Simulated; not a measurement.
# N2Ti2I2, revPBE: a self-consistent calculation at fixed positions

Program: an electronic-structure code (development build), plane waves with its own PAW datasets. The cell is strained, with displaced atoms. It was generated, and needn't be a real material.

## Input

Lengths are in Å, energies in eV and positions fractional. Keys for the starting density, mixing and convergence are left out.

```yaml
crystal:
  lattice:
    - [4.056771, -0.203395, 0.145886]
    - [-0.181409, 3.638659, 0.010846]
    - [0.331492, 0.027631, 8.49205]
  atoms:
    - { symbol: "N", position: [0.014958, 0.0064, 0.006646] }
    - { symbol: "N", position: [0.500131, 0.489504, 0.025673] }
    - { symbol: Ti, position: [0.976121, 0.488511, 0.092002] }
    - { symbol: Ti, position: [0.486761, 0.002917, 0.911639] }
    - { symbol: I, position: [0.980412, 0.976887, 0.300929] }
    - { symbol: I, position: [0.468014, 0.511788, 0.694762] }
kpoints:
  mp_grid: { grid: [5, 5, 2], shift: [0.5, 0.5, 0.5] }
magnetization:
  spin_polarized: false
scf:
  occupations: { method: fermi_dirac }
  lower_state_search: "off"
hamiltonian:
  pseudopotentials: { kind: paw }
  xc: revpbe
basis:
  ecutwfc: 420
```

## Result

- Free energy: -20818.8956 eV per cell, -3469.8159 eV per atom (its zero depends on the PAW datasets)
- Energy extrapolated to zero smearing: -20818.8944 eV per cell
- Valence electrons: 68
- k-points at the start of the run: 25
- Spin: not polarised

Electrons near each atom are the smooth valence density's integral over a sphere (radii in Å: N 1.02, Ti 1.40, I 1.40). The spheres may overlap, only waves up to 11 Å⁻¹ are summed, and the values aren't ionic charges.

| Atom | Electrons |
|---|---|
| N 1 | 4.99 |
| N 2 | 4.90 |
| Ti 3 | 11.71 |
| Ti 4 | 11.35 |
| I 5 | 15.30 |
| I 6 | 15.25 |

Long-wave Fourier components of the smooth valence density, as its integral over the cell times exp(-iG·r), in electrons:

| h k l | d, Å | Re | Im |
|---|---|---|---|
| 0 0 1 | 8.474 | 17.9 | -1.35 |
| 0 0 2 | 4.237 | -4.33 | -2.41 |
| 1 0 0 | 4.033 | 0.08 | -0.79 |
| 1 0 1 | 3.753 | 4.82 | -30.4 |
| 0 1 0 | 3.625 | -0.11 | 1.41 |
| 1 0 -1 | 3.539 | -4.40 | 30.0 |
| 0 1 1 | 3.347 | 0.90 | -13.7 |
| 0 1 -1 | 3.319 | -0.04 | 10.1 |
| 1 0 2 | 3.038 | -1.08 | 0.49 |
| 1 -1 0 | 2.841 | 11.8 | 0.73 |
| 0 0 3 | 2.825 | 20.5 | -1.23 |
| 1 0 -2 | 2.817 | -0.11 | 0.46 |
| 0 1 2 | 2.771 | -0.56 | 22.4 |
| 0 1 -2 | 2.739 | 0.99 | -26.6 |

This state isn't known to be the ground state.
